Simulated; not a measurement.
# TeClS3Ag3, Hartree-Fock: a self-consistent calculation at fixed positions

Program: an electronic-structure code (development build), plane waves with its own PAW datasets. The cell is a known structure type with other elements put in, at an estimated volume. It was generated, and needn't be a real material.

## Input

Lengths are in Å, energies in eV and positions fractional. Keys for the starting density, mixing and convergence are left out.

```yaml
crystal:
  lattice:
    - [3.84596, 2.220468, 3.622862]
    - [-3.84596, 2.220468, 3.622862]
    - [0.0, -4.440936, 3.622862]
  atoms:
    - { symbol: Te, position: [0.25, 0.25, 0.25] }
    - { symbol: Cl, position: [0.5705, 0.5705, 0.5705] }
    - { symbol: S, position: [0.97437, 0.46562, 0.97437] }
    - { symbol: S, position: [0.97437, 0.97437, 0.46562] }
    - { symbol: S, position: [0.46562, 0.97437, 0.97437] }
    - { symbol: Ag, position: [0.76984, 0.19811, 0.76984] }
    - { symbol: Ag, position: [0.76984, 0.76984, 0.19811] }
    - { symbol: Ag, position: [0.19811, 0.76984, 0.76984] }
kpoints:
  mp_grid: { grid: [2, 2, 2], shift: [0, 0, 0] }
magnetization:
  spin_polarized: false
scf:
  occupations: { method: fermi_dirac }
hamiltonian:
  pseudopotentials: { kind: paw }
  xc: hf
total_charge: 2
basis:
  ecutwfc: 420
```

## Result

The hybrid ran on the mesh above. Its free energy and density were then corrected to a 3×3×3 mesh, by adding the change that a PBE run showed between the two meshes.

- Free energy: -33259.7333 eV per cell, -4157.4667 eV per atom (its zero depends on the PAW datasets)
- Valence electrons: 96
- k-points at the start of the run: 4
- Spin: not polarised

Electrons near each atom are the smooth valence density's integral over a sphere (radii in Å: Te 1.40, Cl 1.28, S 1.32, Ag 1.40). The spheres may overlap, only waves up to 11 Å⁻¹ are summed, and the values aren't ionic charges.

| Atom | Electrons |
|---|---|
| Te 1 | 13.68 |
| Cl 2 | 6.24 |
| S 3 | 5.21 |
| S 4 | 5.21 |
| S 5 | 5.21 |
| Ag 6 | 18.10 |
| Ag 7 | 18.10 |
| Ag 8 | 18.10 |

Long-wave Fourier components of the smooth valence density, as its integral over the cell times exp(-iG·r), in electrons:

| h k l | d, Å | Re | Im |
|---|---|---|---|
| 0 0 1 | 5.679 | 8.84 | 7.20 |
| 1 0 0 | 5.679 | 8.84 | 7.20 |
| 0 1 0 | 5.679 | 8.84 | 7.20 |
| 1 0 1 | 4.211 | 3.32 | 4.37 |
| 0 1 1 | 4.211 | 3.32 | 4.37 |
| 1 1 0 | 4.211 | 3.32 | 4.37 |
| 1 0 -1 | 3.846 | 0.39 | 0.00 |
| 1 -1 0 | 3.846 | 0.39 | 0.00 |
| 0 1 -1 | 3.846 | 0.39 | 0.00 |
| 1 1 1 | 3.623 | -12.9 | 52.1 |
| 1 -1 1 | 3.184 | -10.5 | -45.5 |
| 1 -1 -1 | 3.184 | -10.5 | 45.5 |
| 1 1 -1 | 3.184 | -10.5 | -45.5 |
| 0 0 2 | 2.840 | -33.6 | -1.51 |

This state isn't known to be the ground state.
